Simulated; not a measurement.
# Ge2Zn2Na3, a composed functional: a self-consistent calculation at fixed positions

Program: an electronic-structure code (development build), plane waves with its own PAW datasets. The cell is a crystal's, with a point defect. It was generated, and needn't be a real material.

## Input

Lengths are in Å, energies in eV and positions fractional. Keys for the starting density, mixing and convergence are left out.

```yaml
crystal:
  lattice:
    - [4.652511, 3.767637, -0.006884]
    - [4.655667, -3.771546, -0.015192]
    - [0.013209, -0.006159, -5.59203]
  atoms:
    - { symbol: Ge, position: [0.773817, 0.216119, 0.757659] }
    - { symbol: Ge, position: [0.293204, 0.770737, 0.228963] }
    - { symbol: Zn, position: [0.528338, 0.536218, 0.9821] }
    - { symbol: Zn, position: [0.524721, 0.513614, 0.476437] }
    - { symbol: Na, position: [0.33131, 0.065634, 0.738311] }
    - { symbol: Na, position: [0.034424, 0.327311, 0.293917] }
    - { symbol: Na, position: [0.980567, 0.681847, 0.748699] }
kpoints:
  mp_grid: { grid: [3, 3, 3], shift: [0.5, 0.0, 0.5] }
magnetization:
  spin_polarized: false
scf:
  occupations: { method: fermi_dirac }
  lower_state_search: "off"
hamiltonian:
  pseudopotentials: { kind: paw }
  xc: { exchange: r2scan, correlation: pbesol }
basis:
  ecutwfc: 500
```

## Result

- Free energy: -19748.6115 eV per cell, -2821.2302 eV per atom (its zero depends on the PAW datasets)
- Energy extrapolated to zero smearing: -19748.5497 eV per cell
- Valence electrons: 79
- k-points at the start of the run: 14
- Spin: not polarised

Electrons near each atom are the smooth valence density's integral over a sphere (radii in Å: Ge 1.40, Zn 1.40, Na 1.40). The spheres may overlap, only waves up to 11 Å⁻¹ are summed, and the values aren't ionic charges.

| Atom | Electrons |
|---|---|
| Ge 1 | 12.81 |
| Ge 2 | 13.00 |
| Zn 3 | 11.32 |
| Zn 4 | 11.24 |
| Na 5 | 8.19 |
| Na 6 | 8.17 |
| Na 7 | 8.18 |

Long-wave Fourier components of the smooth valence density, as its integral over the cell times exp(-iG·r), in electrons:

| h k l | d, Å | Re | Im |
|---|---|---|---|
| 0 1 0 | 5.861 | -16.5 | 0.49 |
| 1 0 0 | 5.856 | -10.8 | -3.77 |
| 0 0 1 | 5.592 | -0.51 | 7.89 |
| 1 1 0 | 4.654 | 27.0 | -14.2 |
| 0 1 1 | 4.055 | 13.0 | 12.4 |
| 1 0 1 | 4.047 | -20.0 | 2.04 |
| 1 0 -1 | 4.042 | 15.8 | -1.64 |
| 0 1 -1 | 4.036 | -11.1 | -3.95 |
| 1 -1 0 | 3.770 | -7.15 | -1.82 |
| 1 1 1 | 3.586 | -8.59 | -4.62 |
| 1 1 -1 | 3.569 | 14.6 | 4.20 |
| 1 -1 -1 | 3.129 | -18.4 | 0.95 |
| 1 -1 1 | 3.123 | 16.1 | -0.68 |
| 0 2 0 | 2.930 | -5.64 | -10.9 |

This state isn't known to be the ground state.
